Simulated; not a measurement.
# Cl4Cd2, r2SCAN: a self-consistent calculation at fixed positions

Program: an electronic-structure code (development build), plane waves with its own PAW datasets. The cell is a known structure type with other elements put in, then strained and with its atoms displaced. It was generated, and needn't be a real material. It carries a charge of -1 e.

## Input

Lengths are in Å, energies in eV and positions fractional. Keys for the starting density, mixing and convergence are left out.

```yaml
crystal:
  lattice:
    - [1.905776, 3.337379, -0.011993]
    - [-1.941186, 3.357823, -0.000677]
    - [-0.035669, -0.023058, 12.297942]
  atoms:
    - { symbol: Cl, position: [0.379926, 0.219222, 0.984022] }
    - { symbol: Cl, position: [0.762885, 0.600873, 0.515532] }
    - { symbol: Cd, position: [0.277182, 0.365771, 0.384402] }
    - { symbol: Cd, position: [0.680578, 0.606931, 0.863436] }
    - { symbol: Cl, position: [0.001748, 0.004418, 0.264183] }
    - { symbol: Cl, position: [0.025818, 0.980971, 0.742113] }
kpoints:
  mp_grid: { grid: [5, 5, 2], shift: [0.5, 0.5, 0.0] }
magnetization:
  spin_polarized: false
scf:
  occupations: { method: fermi_dirac, width: 0.0133 }
  lower_state_search: "off"
hamiltonian:
  pseudopotentials: { kind: paw }
  xc: r2scan
total_charge: -1
basis:
  ecutwfc: 500
```

## Result

- Free energy: -20870.5322 eV per cell, -3478.4220 eV per atom (its zero depends on the PAW datasets)
- Energy extrapolated to zero smearing: -20870.5295 eV per cell
- Valence electrons: 69
- k-points at the start of the run: 26
- Spin: not polarised

Electrons near each atom are the smooth valence density's integral over a sphere (radii in Å: Cl 1.28, Cd 1.40). The spheres may overlap, only waves up to 11 Å⁻¹ are summed, and the values aren't ionic charges.

| Atom | Electrons |
|---|---|
| Cl 1 | 6.28 |
| Cl 2 | 6.30 |
| Cd 3 | 18.75 |
| Cd 4 | 18.69 |
| Cl 5 | 6.27 |
| Cl 6 | 6.28 |

Long-wave Fourier components of the smooth valence density, as the integral over the cell of the density times exp(-iG·r), in electrons:

| h k l | d, Å | Re | Im |
|---|---|---|---|
| 0 0 1 | 12.298 | -2.77 | 3.14 |
| 0 0 2 | 6.149 | -0.57 | 35.8 |
| 0 0 3 | 4.099 | -2.34 | -1.74 |
| 0 1 0 | 3.351 | -15.2 | -3.02 |
| 1 1 0 | 3.347 | -10.2 | -3.76 |
| 1 0 0 | 3.320 | -3.09 | -0.56 |
| 0 1 1 | 3.236 | -10.9 | 5.14 |
| 1 1 -1 | 3.233 | -14.5 | -14.8 |
| 0 1 -1 | 3.230 | 17.1 | 9.85 |
| 1 1 1 | 3.227 | 21.0 | -9.22 |
| 1 0 -1 | 3.211 | 12.6 | 15.4 |
| 1 0 1 | 3.200 | -24.0 | 9.04 |
| 0 0 4 | 3.074 | -12.7 | -1.25 |
| 0 1 2 | 2.946 | -5.59 | -22.1 |

This state isn't known to be the ground state.
